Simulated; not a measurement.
# Cs3GaF5Bi, a composed functional: a self-consistent calculation at fixed positions

Program: an electronic-structure code (development build), plane waves with its own PAW datasets. The cell is a crystal's, with a point defect. It was generated, and needn't be a real material.

## Input

Lengths are in Å, energies in eV and positions fractional. Keys for the starting density, mixing and convergence are left out.

```yaml
crystal:
  lattice:
    - [0.029489, 4.662306, 5.100747]
    - [4.728759, 0.098443, 5.031793]
    - [4.825065, 4.689658, 0.002137]
  atoms:
    - { symbol: Cs, position: [0.772673, 0.7329, 0.74896] }
    - { symbol: Cs, position: [0.254609, 0.258352, 0.254068] }
    - { symbol: Cs, position: [0.022142, 0.995741, 0.010839] }
    - { symbol: Ga, position: [0.508617, 0.498817, 0.489574] }
    - { symbol: F, position: [0.295846, 0.698337, 0.706192] }
    - { symbol: F, position: [0.702891, 0.329468, 0.671275] }
    - { symbol: F, position: [0.700247, 0.308182, 0.334522] }
    - { symbol: F, position: [0.337749, 0.699833, 0.301737] }
    - { symbol: F, position: [0.73814, 0.66466, 0.257462] }
    - { symbol: Bi, position: [0.272701, 0.328581, 0.692152] }
kpoints:
  mp_grid: { grid: [3, 4, 3], shift: [0.0, 0.5, 0.5] }
magnetization:
  spin_polarized: false
scf:
  occupations: { method: fermi_dirac }
  lower_state_search: "off"
hamiltonian:
  pseudopotentials: { kind: paw }
  xc:
    exchange: { pbe: { weight: 1.0, kappa: 0.942, mu: 0.1105 } }
    correlation: pbe
basis:
  ecutwfc: 420
```

## Result

- Free energy: -36610.3737 eV per cell, -3661.0374 eV per atom (its zero depends on the PAW datasets)
- Energy extrapolated to zero smearing: -36610.2962 eV per cell
- Valence electrons: 90
- k-points at the start of the run: 18
- Spin: not polarised

Electrons near each atom are the smooth valence density's integral over a sphere (radii in Å: Cs 1.40, Ga 1.40, F 0.96, Bi 1.40). The spheres may overlap, only waves up to 11 Å⁻¹ are summed, and the values aren't ionic charges.

| Atom | Electrons |
|---|---|
| Cs 1 | 6.72 |
| Cs 2 | 6.70 |
| Cs 3 | 6.76 |
| Ga 4 | 15.50 |
| F 5 | 6.68 |
| F 6 | 6.76 |
| F 7 | 6.84 |
| F 8 | 6.83 |
| F 9 | 6.68 |
| Bi 10 | 13.40 |

Long-wave Fourier components of the smooth valence density, as its integral over the cell times exp(-iG·r), in electrons:

| h k l | d, Å | Re | Im |
|---|---|---|---|
| 1 1 1 | 5.606 | -22.6 | -6.00 |
| 0 0 1 | 5.600 | -20.2 | 3.95 |
| 1 0 0 | 5.550 | -15.8 | -5.15 |
| 0 1 0 | 5.449 | -24.8 | -4.45 |
| 1 1 0 | 5.064 | 16.0 | -0.28 |
| 0 1 1 | 4.761 | 26.0 | 3.26 |
| 1 0 1 | 4.625 | 26.8 | 1.51 |
| 1 0 -1 | 3.493 | 9.85 | -1.97 |
| 1 2 1 | 3.445 | 14.9 | -0.91 |
| 2 1 1 | 3.441 | 11.7 | -1.96 |
| 0 1 -1 | 3.390 | 13.6 | 6.38 |
| 1 1 2 | 3.363 | 19.0 | 5.44 |
| 1 -1 0 | 3.273 | 16.1 | -1.54 |
| 2 1 0 | 3.026 | -4.38 | 3.04 |

This state isn't known to be the ground state.
